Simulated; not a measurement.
# Na4Ag2As2, a composed functional: a self-consistent calculation at fixed positions

Program: an electronic-structure code (development build), plane waves with its own PAW datasets. The cell is strained, with displaced atoms. It was generated, and needn't be a real material.

## Input

Lengths are in Å, energies in eV and positions fractional. Keys for the starting density, mixing and convergence are left out.

```yaml
crystal:
  lattice:
    - [4.469391, 3.788797, 0.026681]
    - [4.460289, -3.777926, 0.025782]
    - [-0.033364, -0.000683, -5.760226]
  atoms:
    - { symbol: Na, position: [0.68412, 0.956786, 0.728663] }
    - { symbol: Na, position: [0.319778, 0.039808, 0.215571] }
    - { symbol: Na, position: [0.97141, 0.684945, 0.275178] }
    - { symbol: Na, position: [0.040518, 0.314332, 0.775782] }
    - { symbol: Ag, position: [0.52024, 0.509924, 0.998117] }
    - { symbol: Ag, position: [0.494176, 0.49643, 0.492392] }
    - { symbol: As, position: [0.213527, 0.788917, 0.749945] }
    - { symbol: As, position: [0.787544, 0.222333, 0.242264] }
kpoints:
  mp_grid: { grid: [2, 2, 2], shift: [0, 0, 0] }
magnetization:
  spin_polarized: false
scf:
  occupations: { method: gaussian, width: 0.1092 }
hamiltonian:
  pseudopotentials: { kind: paw }
  xc:
    exchange: pbe
    correlation: pbe
    exx: { coeff: 0.265, omega: 0.261 }
basis:
  ecutwfc: 420
```

## Result

The hybrid ran on the mesh above. Its free energy and density were then corrected to a 3×3×3 mesh, by adding the change that a PBE run showed between the two meshes.

- Free energy: -30852.1649 eV per cell, -3856.5206 eV per atom (its zero depends on the PAW datasets)
- Valence electrons: 104
- k-points at the start of the run: 8
- Spin: not polarised

Electrons near each atom are the smooth valence density's integral over a sphere (radii in Å: Na 1.40, Ag 1.40, As 1.40). The spheres may overlap, only waves up to 11 Å⁻¹ are summed, and the values aren't ionic charges.

| Atom | Electrons |
|---|---|
| Na 1 | 8.22 |
| Na 2 | 8.23 |
| Na 3 | 8.23 |
| Na 4 | 8.23 |
| Ag 5 | 18.12 |
| Ag 6 | 18.09 |
| As 7 | 14.00 |
| As 8 | 14.03 |

Long-wave Fourier components of the smooth valence density, as the integral over the cell of the density times exp(-iG·r), in electrons:

| h k l | d, Å | Re | Im |
|---|---|---|---|
| 1 0 0 | 5.780 | -18.3 | 0.99 |
| 0 1 0 | 5.766 | -18.9 | 0.63 |
| 0 0 1 | 5.760 | 1.35 | -0.47 |
| 1 1 0 | 4.465 | 37.3 | -2.66 |
| 1 0 -1 | 4.096 | -13.3 | -0.26 |
| 0 1 -1 | 4.090 | 14.6 | -3.59 |
| 1 0 1 | 4.064 | 13.2 | 0.67 |
| 0 1 1 | 4.060 | -13.1 | -0.64 |
| 1 -1 0 | 3.783 | 2.93 | -1.25 |
| 1 1 -1 | 3.549 | -0.25 | -6.31 |
| 1 1 1 | 3.509 | 0.00 | -8.11 |
| 1 -1 -1 | 3.163 | 16.8 | -1.65 |
| 1 -1 1 | 3.162 | -17.9 | -0.42 |
| 2 0 0 | 2.890 | 10.0 | -2.76 |

This state isn't known to be the ground state.
